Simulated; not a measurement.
# CsTeAg5Se2, PBE: a self-consistent calculation at fixed positions

Program: an electronic-structure code (development build), plane waves with its own PAW datasets. The cell is a known structure type with other elements put in, then strained and with its atoms displaced. It was generated, and needn't be a real material.

## Input

Lengths are in Å, energies in eV and positions fractional. Keys for the starting density, mixing and convergence are left out.

```yaml
crystal:
  lattice:
    - [4.329713, 0.194847, -0.116136]
    - [0.194847, 4.310585, -0.12782]
    - [-0.302679, -0.333132, 11.060813]
  atoms:
    - { symbol: Cs, position: [0.50335, 0.511661, 0.501319] }
    - { symbol: Te, position: [0.499304, 0.489136, 0.998388] }
    - { symbol: Ag, position: [0.994812, 0.994119, 0.998132] }
    - { symbol: Ag, position: [0.018027, 0.499386, 0.193388] }
    - { symbol: Ag, position: [0.492236, 0.998349, 0.198425] }
    - { symbol: Ag, position: [0.003353, 0.500716, 0.805342] }
    - { symbol: Ag, position: [0.486217, 0.010061, 0.803063] }
    - { symbol: Se, position: [0.007979, 0.003435, 0.318557] }
    - { symbol: Se, position: [0.00492, 0.008867, 0.687737] }
kpoints:
  mp_grid: { grid: [4, 4, 2], shift: [0.5, 0.0, 0.5] }
magnetization:
  spin_polarized: false
scf:
  occupations: { method: fermi_dirac, width: 0.0367 }
  lower_state_search: "off"
hamiltonian:
  pseudopotentials: { kind: paw }
  xc: pbe
basis:
  ecutwfc: 420
```

## Result

- Free energy: -61543.6113 eV per cell, -6838.1790 eV per atom (its zero depends on the PAW datasets)
- Energy extrapolated to zero smearing: -61543.6112 eV per cell
- Valence electrons: 152
- k-points at the start of the run: 16
- Spin: not polarised

Electrons near each atom are the smooth valence density's integral over a sphere (radii in Å: Cs 1.40, Te 1.40, Ag 1.40, Se 1.40). The spheres may overlap, only waves up to 11 Å⁻¹ are summed, and the values aren't ionic charges.

| Atom | Electrons |
|---|---|
| Cs 1 | 6.70 |
| Te 2 | 14.11 |
| Ag 3 | 17.99 |
| Ag 4 | 18.14 |
| Ag 5 | 18.14 |
| Ag 6 | 18.19 |
| Ag 7 | 18.20 |
| Se 8 | 15.18 |
| Se 9 | 15.26 |

Long-wave Fourier components of the smooth valence density, as its integral over the cell times exp(-iG·r), in electrons:

| h k l | d, Å | Re | Im |
|---|---|---|---|
| 0 0 1 | 11.036 | 37.6 | 0.67 |
| 0 0 2 | 5.518 | -34.7 | 1.36 |
| 1 0 0 | 4.312 | 24.4 | -4.66 |
| 0 1 0 | 4.292 | 24.4 | -1.69 |
| 1 0 -1 | 4.087 | -0.52 | -1.04 |
| 0 1 -1 | 4.079 | -4.13 | -0.56 |
| 1 0 1 | 3.950 | -2.55 | -0.15 |
| 0 1 1 | 3.926 | -1.55 | -0.35 |
| 0 0 3 | 3.679 | -4.57 | -0.39 |
| 0 1 -2 | 3.484 | -17.7 | 0.10 |
| 1 0 -2 | 3.484 | -15.6 | 3.53 |
| 1 0 2 | 3.318 | -15.5 | 4.42 |
| 0 1 2 | 3.299 | -16.3 | 2.39 |
| 1 1 0 | 3.185 | -3.63 | 0.20 |

This state isn't known to be the ground state.
